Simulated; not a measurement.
# K6B2P4, a composed functional: a self-consistent calculation at fixed positions

Program: an electronic-structure code (development build), plane waves with its own PAW datasets. The cell matches entry 8103458 of the Crystallography Open Database, at 1.049 times its volume per atom.

## Input

Lengths are in Å, energies in eV and positions fractional. Keys for the starting density, mixing and convergence are left out.

```yaml
crystal:
  lattice:
    - [4.75632735, 4.51856179, 0.0]
    - [4.75632735, -4.51856179, 0.0]
    - [3.27971176, 0.0, -8.55062882]
  atoms:
    - { symbol: K, position: [0.15584, 0.25552, 0.51826] }
    - { symbol: K, position: [0.74448, 0.84416, 0.98174] }
    - { symbol: K, position: [0.84416, 0.74448, 0.48174] }
    - { symbol: K, position: [0.25552, 0.15584, 0.01826] }
    - { symbol: B, position: [0.71851, 0.28149, 0.75] }
    - { symbol: B, position: [0.28149, 0.71851, 0.25] }
    - { symbol: K, position: [0.34576, 0.65424, 0.75] }
    - { symbol: K, position: [0.65424, 0.34576, 0.25] }
    - { symbol: P, position: [0.59556, 0.15006, 0.64501] }
    - { symbol: P, position: [0.84994, 0.40444, 0.85499] }
    - { symbol: P, position: [0.40444, 0.84994, 0.35499] }
    - { symbol: P, position: [0.15006, 0.59556, 0.14501] }
kpoints:
  mp_grid: { grid: [3, 3, 2], shift: [0.0, 0.0, 0.5] }
magnetization:
  spin_polarized: false
scf:
  occupations: { method: gaussian, width: 0.052 }
  lower_state_search: "off"
hamiltonian:
  pseudopotentials: { kind: paw }
  xc:
    exchange: { pbe: { weight: 1.0, kappa: 0.995, mu: 0.2142 } }
    correlation: pbe
basis:
  ecutwfc: 420
```

## Result

- Free energy: -12569.0368 eV per cell, -1047.4197 eV per atom (its zero depends on the PAW datasets)
- Energy extrapolated to zero smearing: -12569.0368 eV per cell
- Valence electrons: 80
- k-points at the start of the run: 6
- Spin: not polarised

Electrons near each atom are the smooth valence density's integral over a sphere (radii in Å: K 1.40, B 1.15, P 1.39). The spheres may overlap, only waves up to 11 Å⁻¹ are summed, and the values aren't ionic charges.

| Atom | Electrons |
|---|---|
| K 1 | 7.83 |
| K 2 | 7.83 |
| K 3 | 7.83 |
| K 4 | 7.83 |
| B 5 | 3.02 |
| B 6 | 3.02 |
| K 7 | 7.82 |
| K 8 | 7.82 |
| P 9 | 4.64 |
| P 10 | 4.64 |
| P 11 | 4.64 |
| P 12 | 4.64 |

Long-wave Fourier components of the smooth valence density, as the integral over the cell of the density times exp(-iG·r), in electrons:

| h k l | d, Å | Re | Im |
|---|---|---|---|
| 0 1 0 | 6.335 | -3.73 | 0.00 |
| 1 0 0 | 6.335 | -3.73 | 0.00 |
| 0 1 1 | 5.855 | 3.50 | 0.00 |
| 1 0 1 | 5.855 | -3.50 | 0.00 |
| 0 1 -1 | 4.563 | 0.99 | 0.00 |
| 1 0 -1 | 4.563 | -0.99 | 0.00 |
| 1 -1 0 | 4.519 | 0.04 | 0.00 |
| 1 1 0 | 4.441 | -5.48 | 0.00 |
| 0 0 2 | 4.275 | 5.02 | 0.00 |
| 0 1 2 | 4.057 | 7.94 | 0.00 |
| 1 0 2 | 4.057 | 7.94 | 0.00 |
| 1 -1 1 | 3.995 | -8.75 | 0.00 |
| 1 -1 -1 | 3.995 | 8.75 | 0.00 |
| 1 1 2 | 3.844 | -27.4 | 0.00 |

This state isn't known to be the ground state.
